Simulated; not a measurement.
# Si2Pd2Ce, PBE: a self-consistent calculation at fixed positions

Program: an electronic-structure code (development build), plane waves with its own PAW datasets. The cell is a known structure type with other elements put in, at an estimated volume. It was generated, and needn't be a real material.

## Input

Lengths are in Å, energies in eV and positions fractional. Keys for the starting density, mixing and convergence are left out.

```yaml
crystal:
  lattice:
    - [0.0, 4.190139, 0.0]
    - [4.190139, 0.0, 0.0]
    - [2.095069, 2.095069, -4.974167]
  atoms:
    - { symbol: Si, position: [0.371, 0.371, 0.258] }
    - { symbol: Si, position: [0.629, 0.629, 0.742] }
    - { symbol: Pd, position: [0.75, 0.25, 0.5] }
    - { symbol: Pd, position: [0.25, 0.75, 0.5] }
    - { symbol: Ce, position: [0.0, 0.0, 0.0] }
kpoints:
  mp_grid: { grid: [5, 5, 4], shift: [0.0, 0.0, 0.0] }
magnetization:
  spin_polarized: false
scf:
  occupations: { method: fermi_dirac }
  lower_state_search: "off"
hamiltonian:
  pseudopotentials: { kind: paw }
  xc: pbe
basis:
  ecutwfc: 420
```

## Result

- Free energy: -21797.2994 eV per cell, -4359.4599 eV per atom (its zero depends on the PAW datasets)
- Energy extrapolated to zero smearing: -21797.1876 eV per cell
- Valence electrons: 56
- k-points at the start of the run: 33
- Spin: not polarised

Electrons near each atom are the smooth valence density's integral over a sphere (radii in Å: Si 1.40, Pd 1.40, Ce 1.40). The spheres may overlap, only waves up to 11 Å⁻¹ are summed, and the values aren't ionic charges.

| Atom | Electrons |
|---|---|
| Si 1 | 3.70 |
| Si 2 | 3.70 |
| Pd 3 | 17.63 |
| Pd 4 | 17.63 |
| Ce 5 | 9.30 |

Long-wave Fourier components of the smooth valence density, as its integral over the cell times exp(-iG·r), in electrons:

| h k l | d, Å | Re | Im |
|---|---|---|---|
| 0 0 1 | 4.974 | -22.4 | 0.00 |
| 0 1 0 | 3.862 | 3.89 | 0.00 |
| 0 1 1 | 3.862 | 3.89 | 0.00 |
| 1 0 0 | 3.862 | 3.89 | 0.00 |
| 1 0 1 | 3.862 | 3.89 | 0.00 |
| 1 -1 0 | 2.963 | -16.6 | 0.00 |
| 1 1 1 | 2.963 | -16.6 | 0.00 |
| 0 1 2 | 2.600 | 4.38 | 0.00 |
| 0 1 -1 | 2.600 | 4.38 | 0.00 |
| 1 0 2 | 2.600 | 4.38 | 0.00 |
| 1 0 -1 | 2.600 | 4.38 | 0.00 |
| 1 -1 1 | 2.546 | 23.2 | 0.00 |
| 1 -1 -1 | 2.546 | 23.2 | 0.00 |
| 1 1 0 | 2.546 | 23.2 | 0.00 |

This state isn't known to be the ground state.
